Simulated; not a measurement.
# CrF6Mg, LDA +U with spin-orbit coupling: a self-consistent calculation at fixed positions

Program: an electronic-structure code (development build), plane waves with its own PAW datasets. The cell is strained, with displaced atoms. It was generated, and needn't be a real material.

## Input

Lengths are in Å, energies in eV and positions fractional. Keys for the starting density, mixing and convergence are left out.

```yaml
crystal:
  lattice:
    - [4.871556, 0.086626, -0.049946]
    - [-2.360758, 4.302798, 0.010626]
    - [-0.092994, -2.911661, 4.27955]
  atoms:
    - { symbol: Cr, position: [0.038145, 0.069804, 0.003486], spin: 3, spin_axis: [-0.01796, -0.56243, 0.82665] }
    - { symbol: F, position: [0.229761, 0.906061, 0.772181] }
    - { symbol: F, position: [0.877249, 0.106781, 0.75271] }
    - { symbol: F, position: [0.689068, 0.524983, 0.805023] }
    - { symbol: F, position: [0.806852, 0.132943, 0.284023] }
    - { symbol: F, position: [0.129455, 0.883197, 0.227827] }
    - { symbol: F, position: [0.372337, 0.487465, 0.220843] }
    - { symbol: Mg, position: [0.492244, 0.007058, 0.509406] }
kpoints:
  mp_grid: { grid: [5, 5, 4], shift: [0.0, 0.5, 0.5] }
magnetization:
  noncollinear: true
  spin_orbit: true
scf:
  occupations: { method: fermi_dirac }
hamiltonian:
  pseudopotentials: { kind: paw_fr }
  xc: lda
  hubbard:
    projectors: all-electron-ortho-atomic
    sites: [{ species: Cr, l: d, u_eff: 3.76 }]
basis:
  ecutwfc: 420
```

## Result

- Free energy: -9988.4555 eV per cell, -1248.5569 eV per atom (its zero depends on the PAW datasets)
- Energy extrapolated to zero smearing: -9988.4548 eV per cell
- Valence electrons: 66
- k-points at the start of the run: 100
- Spin: spinor wavefunctions
- Total spin moment of the cell: about (1.6, -0.3, 1.2) μB

Electrons near each atom are the smooth valence density's integral over a sphere (radii in Å: Cr 1.40, F 0.96, Mg 1.40). The spheres may overlap, only waves up to 11 Å⁻¹ are summed, and the values aren't ionic charges. The spin moments are the program's own, under a smooth weight round each atom that overlaps its neighbours', so an atom can show some of a neighbour's spin and they needn't add up to the total.

| Atom | Electrons | Spin moment (x, y, z), μB |
|---|---|---|
| Cr 1 | 16.67 | 1.35, -0.29, 1.06 |
| F 2 | 6.82 | 0.21, -0.04, 0.17 |
| F 3 | 6.85 | 0.21, -0.05, 0.17 |
| F 4 | 6.72 | 0.04, -0.01, 0.03 |
| F 5 | 6.72 | 0.11, -0.02, 0.09 |
| F 6 | 6.74 | 0.06, -0.01, 0.04 |
| F 7 | 6.83 | 0.23, -0.05, 0.18 |
| Mg 8 | 10.22 | 0.00, 0.00, 0.00 |

Eigenvalues of the Hubbard occupation matrices (spin and orbital together):

- Cr 1 3d: 0.17 0.18 0.20 0.28 0.28 0.29 0.34 0.35 0.97 0.97

Long-wave Fourier components of the smooth valence density, as its integral over the cell times exp(-iG·r), in electrons:

| h k l | d, Å | Re | Im |
|---|---|---|---|
| 0 0 1 | 4.269 | 6.62 | 0.07 |
| 0 1 -1 | 4.122 | 0.55 | -3.62 |
| 1 0 0 | 4.061 | 7.43 | -2.07 |
| 1 -1 0 | 3.995 | 5.61 | -0.12 |
| 1 0 -1 | 3.612 | 22.6 | -3.58 |
| 0 1 0 | 3.585 | 22.7 | -4.95 |
| 1 -1 1 | 3.481 | 26.4 | -2.28 |
| 0 1 -2 | 2.585 | 7.00 | -2.67 |
| 1 -1 -1 | 2.561 | 10.1 | 0.48 |
| 1 0 1 | 2.545 | 7.95 | -2.66 |
| 1 1 -1 | 2.528 | 1.38 | -3.17 |
| 1 -2 1 | 2.452 | 0.64 | 6.76 |
| 2 -1 0 | 2.434 | 1.39 | 1.11 |
| 1 0 -2 | 2.223 | 2.38 | -2.33 |

This state isn't known to be the ground state.
